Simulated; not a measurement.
# KLuSe2, PBE: a self-consistent calculation at fixed positions

Program: an electronic-structure code (development build), plane waves with its own PAW datasets. The cell is a known structure type with other elements put in, at an estimated volume. It was generated, and needn't be a real material.

## Input

Lengths are in Å, energies in eV and positions fractional. Keys for the starting density, mixing and convergence are left out.

```yaml
crystal:
  lattice:
    - [2.061599, 3.570793, 0.0]
    - [-2.061599, 3.570793, 0.0]
    - [-2.061599, 1.190261, 7.588118]
  atoms:
    - { symbol: K, position: [0.5, 0.0, 0.5] }
    - { symbol: Lu, position: [0.0, 0.0, 0.0] }
    - { symbol: Se, position: [0.2653, 0.4694, 0.7959] }
    - { symbol: Se, position: [0.7347, 0.5306, 0.2041] }
kpoints:
  mp_grid: { grid: [5, 5, 3], shift: [0.0, 0.0, 0.5] }
magnetization:
  spin_polarized: false
scf:
  occupations: { method: fermi_dirac }
  lower_state_search: "off"
hamiltonian:
  pseudopotentials: { kind: paw }
  xc: pbe
basis:
  ecutwfc: 420
```

## Result

- Free energy: -27215.1916 eV per cell, -6803.7979 eV per atom (its zero depends on the PAW datasets)
- Energy extrapolated to zero smearing: -27215.1915 eV per cell
- Valence electrons: 66
- k-points at the start of the run: 24
- Spin: not polarised

Electrons near each atom are the smooth valence density's integral over a sphere (radii in Å: K 1.40, Lu 1.40, Se 1.40). The spheres may overlap, only waves up to 11 Å⁻¹ are summed, and the values aren't ionic charges.

| Atom | Electrons |
|---|---|
| K 1 | 7.87 |
| Lu 2 | 22.77 |
| Se 3 | 15.14 |
| Se 4 | 15.14 |

Long-wave Fourier components of the smooth valence density, as its integral over the cell times exp(-iG·r), in electrons:

| h k l | d, Å | Re | Im |
|---|---|---|---|
| 0 0 1 | 7.588 | 23.7 | 0.00 |
| 0 0 2 | 3.794 | 4.26 | 0.00 |
| 1 0 0 | 3.528 | 10.5 | 0.00 |
| 0 1 1 | 3.528 | 10.5 | 0.00 |
| 1 1 0 | 3.528 | 10.5 | 0.00 |
| 0 1 0 | 3.407 | 0.70 | 0.00 |
| 1 0 -1 | 3.407 | 0.70 | 0.00 |
| 1 1 1 | 3.407 | 0.70 | 0.00 |
| 0 1 2 | 3.025 | 42.7 | 0.00 |
| 1 0 1 | 3.025 | 42.7 | 0.00 |
| 1 1 -1 | 3.025 | 42.7 | 0.00 |
| 0 1 -1 | 2.810 | 2.08 | 0.00 |
| 1 0 -2 | 2.810 | 2.08 | 0.00 |
| 1 1 2 | 2.810 | 2.08 | 0.00 |

This state isn't known to be the ground state.
